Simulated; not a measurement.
# Ge8Ag8Ba4, PBE: a self-consistent calculation at fixed positions

Program: an electronic-structure code (development build), plane waves with its own PAW datasets. The cell is disordered. It was generated, and needn't be a real material.

## Input

Lengths are in Å, energies in eV and positions fractional. Keys for the starting density, mixing and convergence are left out.

```yaml
crystal:
  lattice:
    - [7.167714, -0.93736, -0.440445]
    - [-0.420844, 8.365774, -0.091719]
    - [2.073158, -0.277199, 8.05669]
  atoms:
    - { symbol: Ge, position: [0.489009, 0.929532, 0.336132] }
    - { symbol: Ge, position: [0.826382, 0.034379, 0.374272] }
    - { symbol: Ge, position: [0.005098, 0.024549, 0.678363] }
    - { symbol: Ge, position: [0.120368, 0.48789, 0.96781] }
    - { symbol: Ge, position: [0.903769, 0.335456, 0.578071] }
    - { symbol: Ge, position: [0.860139, 0.518776, 0.820994] }
    - { symbol: Ge, position: [0.654851, 0.09066, 0.660014] }
    - { symbol: Ge, position: [0.118139, 0.905481, 0.187964] }
    - { symbol: Ag, position: [0.863284, 0.783365, 0.005607] }
    - { symbol: Ag, position: [0.803507, 0.713989, 0.341587] }
    - { symbol: Ag, position: [0.218424, 0.074113, 0.912195] }
    - { symbol: Ag, position: [0.340594, 0.766145, 0.859568] }
    - { symbol: Ag, position: [0.572891, 0.466639, 0.539613] }
    - { symbol: Ag, position: [0.511323, 0.343988, 0.854444] }
    - { symbol: Ag, position: [0.933315, 0.415023, 0.269738] }
    - { symbol: Ag, position: [0.722678, 0.768655, 0.70942] }
    - { symbol: Ba, position: [0.144903, 0.706061, 0.539272] }
    - { symbol: Ba, position: [0.784106, 0.149662, 0.004493] }
    - { symbol: Ba, position: [0.444288, 0.592127, 0.161857] }
    - { symbol: Ba, position: [0.259561, 0.212124, 0.38209] }
kpoints:
  mp_grid: { grid: [3, 3, 3], shift: [0.0, 0.5, 0.5] }
magnetization:
  spin_polarized: false
scf:
  occupations: { method: fermi_dirac, width: 0.0363 }
  lower_state_search: "off"
hamiltonian:
  pseudopotentials: { kind: paw }
  xc: pbe
basis:
  ecutwfc: 420
```

## Result

- Free energy: -118881.1745 eV per cell, -5944.0587 eV per atom (its zero depends on the PAW datasets)
- Energy extrapolated to zero smearing: -118881.1574 eV per cell
- Valence electrons: 304
- k-points at the start of the run: 14
- Spin: not polarised

Electrons near each atom are the smooth valence density's integral over a sphere (radii in Å: Ge 1.40, Ag 1.40, Ba 1.40). The spheres may overlap, only waves up to 11 Å⁻¹ are summed, and the values aren't ionic charges.

| Atom | Electrons |
|---|---|
| Ge 1 | 12.87 |
| Ge 2 | 12.96 |
| Ge 3 | 12.91 |
| Ge 4 | 12.81 |
| Ge 5 | 12.98 |
| Ge 6 | 13.09 |
| Ge 7 | 12.88 |
| Ge 8 | 12.84 |
| Ag 9 | 18.11 |
| Ag 10 | 18.13 |
| Ag 11 | 18.04 |
| Ag 12 | 18.02 |
| Ag 13 | 17.98 |
| Ag 14 | 18.07 |
| Ag 15 | 18.07 |
| Ag 16 | 18.08 |
| Ba 17 | 7.48 |
| Ba 18 | 7.44 |
| Ba 19 | 7.46 |
| Ba 20 | 7.49 |

Long-wave Fourier components of the smooth valence density, as its integral over the cell times exp(-iG·r), in electrons:

| h k l | d, Å | Re | Im |
|---|---|---|---|
| 0 1 0 | 8.240 | 1.29 | 22.8 |
| 0 0 1 | 8.167 | 3.19 | 25.6 |
| 1 0 0 | 7.003 | 26.2 | 42.5 |
| 1 0 1 | 5.881 | 6.49 | -61.7 |
| 0 1 -1 | 5.868 | -10.4 | 17.7 |
| 1 -1 0 | 5.853 | 14.2 | -20.0 |
| 0 1 1 | 5.735 | 9.29 | 9.23 |
| 1 -1 1 | 5.197 | 9.27 | -8.86 |
| 1 1 0 | 4.936 | -4.51 | -12.7 |
| 1 0 -1 | 4.888 | 12.4 | -19.0 |
| 1 1 1 | 4.461 | -8.02 | 27.6 |
| 1 -1 -1 | 4.413 | -8.55 | -24.1 |
| 0 2 0 | 4.120 | 12.4 | 21.7 |
| 0 0 2 | 4.083 | -12.9 | 40.6 |

This state isn't known to be the ground state.
